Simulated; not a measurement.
# Bi2Pb2Te2Pt3, a composed functional: a self-consistent calculation at fixed positions

Program: an electronic-structure code (development build), plane waves with its own PAW datasets. The cell is a known structure type with other elements put in, at an estimated volume. It was generated, and needn't be a real material.

## Input

Lengths are in Å, energies in eV and positions fractional. Keys for the starting density, mixing and convergence are left out.

```yaml
crystal:
  lattice:
    - [2.110784, 3.655983, 0.0]
    - [-2.110784, 3.655983, 0.0]
    - [0.0, 0.0, 16.798606]
  atoms:
    - { symbol: Bi, position: [0.0, 0.0, 0.19477] }
    - { symbol: Bi, position: [0.0, 0.0, 0.80523] }
    - { symbol: Pb, position: [0.33333, 0.33334, 0.60123] }
    - { symbol: Pb, position: [0.66667, 0.66666, 0.39877] }
    - { symbol: Te, position: [0.33333, 0.33334, 0.9106] }
    - { symbol: Te, position: [0.66667, 0.66666, 0.0894] }
    - { symbol: Pt, position: [0.33333, 0.33334, 0.29817] }
    - { symbol: Pt, position: [0.66667, 0.66666, 0.70183] }
    - { symbol: Pt, position: [0.0, 0.0, 0.5] }
kpoints:
  mp_grid: { grid: [3, 3, 1], shift: [0, 0, 0] }
magnetization:
  spin_polarized: false
scf:
  occupations: { method: fermi_dirac }
hamiltonian:
  pseudopotentials: { kind: paw }
  xc:
    exchange: pbe
    correlation: pbe
    exx: { coeff: 0.365, omega: 0.322 }
basis:
  ecutwfc: 420
```

## Result

The hybrid ran on the mesh above. Its free energy and density were then corrected to a 5×5×1 mesh, by adding the change that a PBE run showed between the two meshes.

- Free energy: -100178.9559 eV per cell, -11130.9951 eV per atom (its zero depends on the PAW datasets)
- Valence electrons: 144
- k-points at the start of the run: 3
- Spin: not polarised

Electrons near each atom are the smooth valence density's integral over a sphere (radii in Å: Bi 1.40, Pb 1.40, Te 1.40, Pt 1.40). The spheres may overlap, only waves up to 11 Å⁻¹ are summed, and the values aren't ionic charges.

| Atom | Electrons |
|---|---|
| Bi 1 | 12.70 |
| Bi 2 | 12.70 |
| Pb 3 | 11.89 |
| Pb 4 | 11.89 |
| Te 5 | 14.03 |
| Te 6 | 14.03 |
| Pt 7 | 16.93 |
| Pt 8 | 16.93 |
| Pt 9 | 16.89 |

Long-wave Fourier components of the smooth valence density, as its integral over the cell times exp(-iG·r), in electrons:

| h k l | d, Å | Re | Im |
|---|---|---|---|
| 0 0 1 | 16.799 | -13.7 | 0.00 |
| 0 0 2 | 8.399 | -11.4 | 0.00 |
| 0 0 3 | 5.599 | -7.41 | 0.00 |
| 0 0 4 | 4.200 | -3.61 | 0.00 |
| 1 0 0 | 3.656 | -0.97 | 0.00 |
| 0 1 0 | 3.656 | -0.97 | 0.00 |
| 1 1 0 | 3.656 | -0.97 | 0.00 |
| 1 0 1 | 3.572 | -6.55 | 0.00 |
| 1 0 -1 | 3.572 | -2.68 | 0.00 |
| 0 1 1 | 3.572 | -6.55 | 0.00 |
| 0 1 -1 | 3.572 | -2.68 | 0.00 |
| 1 1 1 | 3.572 | -2.68 | 0.00 |
| 1 1 -1 | 3.572 | -6.55 | 0.00 |
| 0 0 5 | 3.360 | -21.7 | 0.00 |

This state isn't known to be the ground state.
